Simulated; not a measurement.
# SrAs4Rh6, r2SCAN: a self-consistent calculation at fixed positions

Program: an electronic-structure code (development build), plane waves with its own PAW datasets. The cell matches entry 1522256 of the Crystallography Open Database, at 1.029 times its volume per atom.

## Input

Lengths are in Å, energies in eV and positions fractional. Keys for the starting density, mixing and convergence are left out.

```yaml
crystal:
  lattice:
    - [7.28329283, 0.0, 0.0]
    - [-3.64164641, 6.30751938, 0.0]
    - [0.0, 0.0, 3.85972117]
  atoms:
    - { symbol: Sr, position: [0.0, 0.0, 0.0] }
    - { symbol: As, position: [0.8095, 0.1905, 0.5] }
    - { symbol: As, position: [0.381, 0.1905, 0.5] }
    - { symbol: As, position: [0.8095, 0.619, 0.5] }
    - { symbol: Rh, position: [0.5347, 0.4653, 0.0] }
    - { symbol: Rh, position: [0.9306, 0.4653, 0.0] }
    - { symbol: Rh, position: [0.5347, 0.0694, 0.0] }
    - { symbol: As, position: [0.3333, 0.6667, 0.0] }
    - { symbol: Rh, position: [0.2022, 0.7978, 0.5] }
    - { symbol: Rh, position: [0.5956, 0.7978, 0.5] }
    - { symbol: Rh, position: [0.2022, 0.4044, 0.5] }
kpoints:
  mp_grid: { grid: [3, 3, 5], shift: [0.0, 0.0, 0.0] }
magnetization:
  spin_polarized: false
scf:
  occupations: { method: fermi_dirac }
  lower_state_search: "off"
hamiltonian:
  pseudopotentials: { kind: paw }
  xc: r2scan
basis:
  ecutwfc: 500
```

## Result

- Free energy: -61512.6108 eV per cell, -5592.0555 eV per atom (its zero depends on the PAW datasets)
- Energy extrapolated to zero smearing: -61512.5210 eV per cell
- Valence electrons: 172
- k-points at the start of the run: 12
- Spin: not polarised

Electrons near each atom are the smooth valence density's integral over a sphere (radii in Å: Sr 1.40, As 1.40, Rh 1.40). The spheres may overlap, only waves up to 11 Å⁻¹ are summed, and the values aren't ionic charges.

| Atom | Electrons |
|---|---|
| Sr 1 | 8.17 |
| As 2 | 14.37 |
| As 3 | 14.37 |
| As 4 | 14.37 |
| Rh 5 | 16.36 |
| Rh 6 | 16.36 |
| Rh 7 | 16.36 |
| As 8 | 14.58 |
| Rh 9 | 16.45 |
| Rh 10 | 16.45 |
| Rh 11 | 16.45 |

Long-wave Fourier components of the smooth valence density, as its integral over the cell times exp(-iG·r), in electrons:

| h k l | d, Å | Re | Im |
|---|---|---|---|
| 0 1 0 | 6.308 | -18.1 | 3.18 |
| 1 0 0 | 6.308 | -18.1 | -3.18 |
| 1 -1 0 | 6.308 | -18.1 | 3.18 |
| 0 0 1 | 3.860 | -17.1 | 0.00 |
| 1 1 0 | 3.642 | -6.40 | 0.00 |
| 2 -1 0 | 3.642 | -6.40 | 0.01 |
| 1 -2 0 | 3.642 | -6.40 | 0.01 |
| 0 1 1 | 3.292 | -9.60 | -3.66 |
| 0 1 -1 | 3.292 | -9.60 | -3.66 |
| 1 0 1 | 3.292 | -9.60 | 3.66 |
| 1 0 -1 | 3.292 | -9.60 | 3.66 |
| 1 -1 1 | 3.292 | -9.61 | -3.66 |
| 1 -1 -1 | 3.292 | -9.61 | -3.66 |
| 0 2 0 | 3.154 | -1.70 | -9.32 |

This state isn't known to be the ground state.
